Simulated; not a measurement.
# C5Pd, a composed functional: a self-consistent calculation at fixed positions

Program: an electronic-structure code (development build), plane waves with its own PAW datasets. The cell is a known structure type with other elements put in, then strained and with its atoms displaced. It was generated, and needn't be a real material.

## Input

Lengths are in Å, energies in eV and positions fractional. Keys for the starting density, mixing and convergence are left out.

```yaml
crystal:
  lattice:
    - [0.000568, 2.855614, 2.858769]
    - [2.864253, -0.006334, 2.86567]
    - [2.871165, 2.869429, -0.013246]
  atoms:
    - { symbol: C, position: [0.605858, 0.60099, 0.607676] }
    - { symbol: C, position: [0.100327, 0.624636, 0.617998] }
    - { symbol: C, position: [0.619539, 0.618225, 0.164834] }
    - { symbol: C, position: [0.67433, 0.193696, 0.553518] }
    - { symbol: Pd, position: [0.959333, 0.051312, 0.015429] }
    - { symbol: C, position: [0.232155, 0.207738, 0.287736] }
kpoints:
  mp_grid: { grid: [3, 3, 3], shift: [0, 0, 0] }
magnetization:
  spin_polarized: false
scf:
  occupations: { method: methfessel_paxton, width: 0.2653 }
hamiltonian:
  pseudopotentials: { kind: paw }
  xc: { preset: r2scan0, exx: 0.193 }
basis:
  ecutwfc: 500
```

## Result

The hybrid ran on the mesh above. Its free energy and density were then corrected to a 5×5×5 mesh, by adding the change that an r2SCAN run showed between the two meshes.

- Free energy: -8219.4896 eV per cell, -1369.9149 eV per atom (its zero depends on the PAW datasets)
- Valence electrons: 38
- k-points at the start of the run: 14
- Spin: not polarised

Electrons near each atom are the smooth valence density's integral over a sphere (radii in Å: C 1.06, Pd 1.40). The spheres may overlap, only waves up to 11 Å⁻¹ are summed, and the values aren't ionic charges.

| Atom | Electrons |
|---|---|
| C 1 | 3.79 |
| C 2 | 3.47 |
| C 3 | 3.78 |
| C 4 | 3.95 |
| Pd 5 | 17.73 |
| C 6 | 3.30 |

Long-wave Fourier components of the smooth valence density, as its integral over the cell times exp(-iG·r), in electrons:

| h k l | d, Å | Re | Im |
|---|---|---|---|
| 0 0 1 | 3.324 | 7.17 | -1.59 |
| 0 1 0 | 3.313 | 7.86 | -3.74 |
| 1 1 1 | 3.304 | 7.50 | -2.07 |
| 1 0 0 | 3.303 | 9.31 | 4.73 |
| 1 1 0 | 2.869 | 11.0 | -2.00 |
| 0 1 1 | 2.867 | 9.13 | -4.53 |
| 1 0 1 | 2.866 | 9.75 | 1.91 |
| 0 1 -1 | 2.035 | 8.82 | -0.59 |
| 1 0 -1 | 2.030 | 7.98 | 1.77 |
| 1 1 2 | 2.030 | 8.55 | -1.73 |
| 1 2 1 | 2.026 | 8.00 | -2.89 |
| 1 -1 0 | 2.024 | 7.46 | 3.70 |
| 2 1 1 | 2.020 | 8.67 | -0.81 |
| 1 1 -1 | 1.734 | 6.50 | -1.44 |

This state isn't known to be the ground state.
